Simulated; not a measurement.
# Sb2S6Fe, r2SCAN: a self-consistent calculation at fixed positions

Program: an electronic-structure code (development build), plane waves with its own PAW datasets. The cell is a known structure type with other elements put in, at an estimated volume. It was generated, and needn't be a real material.

## Input

Lengths are in Å, energies in eV and positions fractional. Keys for the starting density, mixing and convergence are left out.

```yaml
crystal:
  lattice:
    - [7.650346, 0.0, 0.0]
    - [-3.825173, 6.625399, 0.0]
    - [0.0, 0.0, 3.917431]
  atoms:
    - { symbol: Sb, position: [0.3333, 0.6667, 0.0] }
    - { symbol: Sb, position: [0.6667, 0.3333, 0.0] }
    - { symbol: S, position: [0.599, 0.0, 0.5] }
    - { symbol: S, position: [0.401, 0.401, 0.5] }
    - { symbol: S, position: [0.0, 0.599, 0.5] }
    - { symbol: Fe, position: [0.0, 0.0, 0.5] }
    - { symbol: S, position: [0.235, 0.0, 0.0] }
    - { symbol: S, position: [0.765, 0.765, 0.0] }
    - { symbol: S, position: [0.0, 0.235, 0.0] }
kpoints:
  mp_grid: { grid: [3, 3, 5], shift: [0.0, 0.0, 0.0] }
magnetization:
  spin_polarized: false
scf:
  occupations: { method: fermi_dirac }
  lower_state_search: "off"
hamiltonian:
  pseudopotentials: { kind: paw }
  xc: r2scan
basis:
  ecutwfc: 500
```

## Result

- Free energy: -22914.1536 eV per cell, -2546.0171 eV per atom (its zero depends on the PAW datasets)
- Energy extrapolated to zero smearing: -22913.9966 eV per cell
- Valence electrons: 82
- k-points at the start of the run: 12
- Spin: not polarised

Electrons near each atom are the smooth valence density's integral over a sphere (radii in Å: Sb 1.40, S 1.32, Fe 1.40). The spheres may overlap, only waves up to 11 Å⁻¹ are summed, and the values aren't ionic charges.

| Atom | Electrons |
|---|---|
| Sb 1 | 12.64 |
| Sb 2 | 12.64 |
| S 3 | 5.04 |
| S 4 | 5.04 |
| S 5 | 5.04 |
| Fe 6 | 15.00 |
| S 7 | 5.03 |
| S 8 | 5.03 |
| S 9 | 5.03 |

Long-wave Fourier components of the smooth valence density, as its integral over the cell times exp(-iG·r), in electrons:

| h k l | d, Å | Re | Im |
|---|---|---|---|
| 0 1 0 | 6.625 | 4.51 | 0.00 |
| 1 0 0 | 6.625 | 4.51 | 0.00 |
| 1 -1 0 | 6.625 | 4.49 | 0.00 |
| 0 0 1 | 3.917 | 8.09 | 0.00 |
| 1 1 0 | 3.825 | 25.8 | 1.20 |
| 1 -2 0 | 3.825 | 25.8 | 1.20 |
| 2 -1 0 | 3.825 | 25.8 | -1.20 |
| 0 1 1 | 3.372 | -16.0 | 0.00 |
| 0 1 -1 | 3.372 | -16.0 | 0.00 |
| 1 0 1 | 3.372 | -16.0 | 0.00 |
| 1 0 -1 | 3.372 | -16.0 | 0.00 |
| 1 -1 1 | 3.372 | -16.0 | 0.00 |
| 1 -1 -1 | 3.372 | -16.0 | 0.00 |
| 0 2 0 | 3.313 | 4.55 | 0.00 |

This state isn't known to be the ground state.
